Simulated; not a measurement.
# Si2Ce2Se4O2, r2SCAN: a self-consistent calculation at fixed positions

Program: an electronic-structure code (development build), plane waves with its own PAW datasets. The cell is a known structure type with other elements put in, at an estimated volume. It was generated, and needn't be a real material.

## Input

Lengths are in Å, energies in eV and positions fractional. Keys for the starting density, mixing and convergence are left out.

```yaml
crystal:
  lattice:
    - [0.0, 0.0, 3.914686]
    - [0.010265, -8.405517, 0.0]
    - [6.08822, 0.0, 1.957343]
  atoms:
    - { symbol: Si, position: [0.5, 0.5, 0.0] }
    - { symbol: Si, position: [0.0, 0.0, 0.0] }
    - { symbol: Ce, position: [0.26555, 0.79203, 0.4689] }
    - { symbol: Ce, position: [0.73445, 0.20797, 0.5311] }
    - { symbol: Se, position: [0.5426, 0.8019, 0.9148] }
    - { symbol: Se, position: [0.4574, 0.1981, 0.0852] }
    - { symbol: O, position: [0.8348, 0.9404, 0.3304] }
    - { symbol: O, position: [0.1652, 0.0596, 0.6696] }
    - { symbol: Se, position: [0.865, 0.5299, 0.27] }
    - { symbol: Se, position: [0.135, 0.4701, 0.73] }
kpoints:
  mp_grid: { grid: [5, 2, 3], shift: [0.5, 0.0, 0.5] }
magnetization:
  spin_polarized: false
scf:
  occupations: { method: fermi_dirac }
  lower_state_search: standard
hamiltonian:
  pseudopotentials: { kind: paw }
  xc: r2scan
basis:
  ecutwfc: 500
```

## Result

- Free energy: -37517.4526 eV per cell, -3751.7453 eV per atom (its zero depends on the PAW datasets)
- Energy extrapolated to zero smearing: -37517.1933 eV per cell
- Valence electrons: 108
- k-points at the start of the run: 16
- Spin: not polarised

Electrons near each atom are the smooth valence density's integral over a sphere (radii in Å: Si 1.40, Ce 1.40, Se 1.40, O 0.95). The spheres may overlap, only waves up to 11 Å⁻¹ are summed, and the values aren't ionic charges.

| Atom | Electrons |
|---|---|
| Si 1 | 3.22 |
| Si 2 | 3.22 |
| Ce 3 | 9.19 |
| Ce 4 | 9.19 |
| Se 5 | 15.10 |
| Se 6 | 15.10 |
| O 7 | 5.66 |
| O 8 | 5.66 |
| Se 9 | 15.12 |
| Se 10 | 15.12 |

Long-wave Fourier components of the smooth valence density, as its integral over the cell times exp(-iG·r), in electrons:

| h k l | d, Å | Re | Im |
|---|---|---|---|
| 0 1 0 | 8.405 | -3.86 | 0.00 |
| 0 0 1 | 6.088 | 3.51 | 0.00 |
| 0 1 1 | 4.934 | 0.24 | 0.00 |
| 0 1 -1 | 4.928 | 3.53 | 0.00 |
| 0 2 0 | 4.203 | 3.16 | 0.00 |
| 1 0 0 | 3.727 | -3.49 | 0.00 |
| 1 0 1 | 3.727 | -3.49 | 0.00 |
| 0 2 1 | 3.461 | -19.3 | 0.00 |
| 0 2 -1 | 3.457 | -1.19 | 0.00 |
| 1 1 1 | 3.407 | -13.9 | 0.00 |
| 1 -1 0 | 3.407 | -13.9 | 0.00 |
| 1 1 0 | 3.406 | -17.3 | 0.00 |
| 1 -1 1 | 3.406 | -17.3 | 0.00 |
| 0 0 2 | 3.044 | -4.94 | 0.00 |

This state isn't known to be the ground state.
